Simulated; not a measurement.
# Rh2LaZn2, a composed functional: a self-consistent calculation at fixed positions

Program: an electronic-structure code (development build), plane waves with its own PAW datasets. The cell is a known structure type with other elements put in, at an estimated volume. It was generated, and needn't be a real material.

## Input

Lengths are in Å, energies in eV and positions fractional. Keys for the starting density, mixing and convergence are left out.

```yaml
crystal:
  lattice:
    - [0.0, 4.236638, 0.0]
    - [4.236638, 0.0, 0.0]
    - [2.118319, 2.118319, -5.436459]
  atoms:
    - { symbol: Rh, position: [0.75, 0.25, 0.5] }
    - { symbol: Rh, position: [0.25, 0.75, 0.5] }
    - { symbol: La, position: [0.0, 0.0, 0.0] }
    - { symbol: Zn, position: [0.378, 0.378, 0.244] }
    - { symbol: Zn, position: [0.622, 0.622, 0.756] }
kpoints:
  mp_grid: { grid: [3, 3, 2], shift: [0, 0, 0] }
magnetization:
  spin_polarized: false
scf:
  occupations: { method: gaussian, width: 0.1019 }
hamiltonian:
  pseudopotentials: { kind: paw }
  xc: { exchange: pbesol, correlation: pbesol, exx: { coeff: 0.094 } }
basis:
  ecutwfc: 420
```

## Result

The hybrid ran on the mesh above. Its free energy and density were then corrected to a 5×5×4 mesh, by adding the change that a PBEsol run showed between the two meshes.

- Free energy: -25435.8750 eV per cell, -5087.1750 eV per atom (its zero depends on the PAW datasets)
- Valence electrons: 69
- k-points at the start of the run: 8
- Spin: not polarised

Electrons near each atom are the smooth valence density's integral over a sphere (radii in Å: Rh 1.40, La 1.40, Zn 1.40). The spheres may overlap, only waves up to 11 Å⁻¹ are summed, and the values aren't ionic charges.

| Atom | Electrons |
|---|---|
| Rh 1 | 16.23 |
| Rh 2 | 16.23 |
| La 3 | 8.10 |
| Zn 4 | 11.56 |
| Zn 5 | 11.56 |

Long-wave Fourier components of the smooth valence density, as its integral over the cell times exp(-iG·r), in electrons:

| h k l | d, Å | Re | Im |
|---|---|---|---|
| 0 0 1 | 5.436 | -20.9 | 0.00 |
| 0 1 0 | 3.947 | -8.04 | 0.00 |
| 0 1 1 | 3.947 | -8.05 | 0.00 |
| 1 0 0 | 3.947 | -8.04 | 0.00 |
| 1 0 1 | 3.947 | -8.05 | 0.00 |
| 1 1 1 | 2.996 | -0.57 | 0.00 |
| 1 -1 0 | 2.996 | -0.56 | 0.00 |
| 0 1 2 | 2.754 | 14.0 | 0.00 |
| 0 1 -1 | 2.754 | 14.0 | 0.00 |
| 1 0 2 | 2.754 | 14.0 | 0.00 |
| 1 0 -1 | 2.754 | 14.0 | 0.00 |
| 0 0 2 | 2.718 | 6.90 | 0.00 |
| 1 1 0 | 2.624 | 22.6 | 0.00 |
| 1 1 2 | 2.624 | 22.5 | 0.00 |

This state isn't known to be the ground state.
